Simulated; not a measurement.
# F2TbSi2, PBE: a self-consistent calculation at fixed positions

Program: an electronic-structure code (development build), plane waves with its own PAW datasets. The cell is a known structure type with other elements put in, then strained and with its atoms displaced. It was generated, and needn't be a real material.

## Input

Lengths are in Å, energies in eV and positions fractional. Keys for the starting density, mixing and convergence are left out.

```yaml
crystal:
  lattice:
    - [0.039418, 3.9908, -0.047763]
    - [4.048525, 0.039418, 0.066553]
    - [1.96423, 2.072337, -4.783839]
  atoms:
    - { symbol: F, position: [0.730925, 0.267031, 0.529393] }
    - { symbol: F, position: [0.283384, 0.734823, 0.471493] }
    - { symbol: Tb, position: [0.0217, 0.063758, 0.984725] }
    - { symbol: Si, position: [0.366427, 0.38114, 0.227795] }
    - { symbol: Si, position: [0.607244, 0.641217, 0.770071] }
kpoints:
  mp_grid: { grid: [5, 5, 4], shift: [0.0, 0.5, 0.0] }
magnetization:
  spin_polarized: false
scf:
  occupations: { method: fermi_dirac }
  lower_state_search: "off"
hamiltonian:
  pseudopotentials: { kind: paw }
  xc: pbe
basis:
  ecutwfc: 420
```

## Result

- Free energy: -12825.7100 eV per cell, -2565.1420 eV per atom (its zero depends on the PAW datasets)
- Energy extrapolated to zero smearing: -12825.3073 eV per cell
- Valence electrons: 41
- k-points at the start of the run: 51
- Spin: not polarised

Electrons near each atom are the smooth valence density's integral over a sphere (radii in Å: F 0.96, Tb 1.40, Si 1.40). The spheres may overlap, only waves up to 11 Å⁻¹ are summed, and the values aren't ionic charges.

| Atom | Electrons |
|---|---|
| F 1 | 6.64 |
| F 2 | 6.64 |
| Tb 3 | 16.90 |
| Si 4 | 3.27 |
| Si 5 | 3.27 |

Long-wave Fourier components of the smooth valence density, as its integral over the cell times exp(-iG·r), in electrons:

| h k l | d, Å | Re | Im |
|---|---|---|---|
| 0 0 1 | 4.790 | 3.59 | 1.50 |
| 0 1 0 | 3.773 | 8.73 | -5.12 |
| 1 0 1 | 3.715 | 10.5 | -0.78 |
| 0 1 1 | 3.684 | 13.1 | -3.89 |
| 1 0 0 | 3.651 | 8.71 | -1.93 |
| 1 1 1 | 2.870 | 1.30 | -4.15 |
| 1 -1 0 | 2.812 | 2.08 | 3.48 |
| 0 1 -1 | 2.549 | 8.73 | -4.90 |
| 1 0 2 | 2.523 | 12.4 | 0.46 |
| 1 -1 1 | 2.469 | 19.0 | 3.12 |
| 1 1 0 | 2.469 | 18.2 | -5.53 |
| 0 1 2 | 2.467 | 5.61 | -2.00 |
| 1 0 -1 | 2.464 | 13.3 | -2.43 |
| 1 1 2 | 2.455 | 18.8 | -3.79 |

This state isn't known to be the ground state.
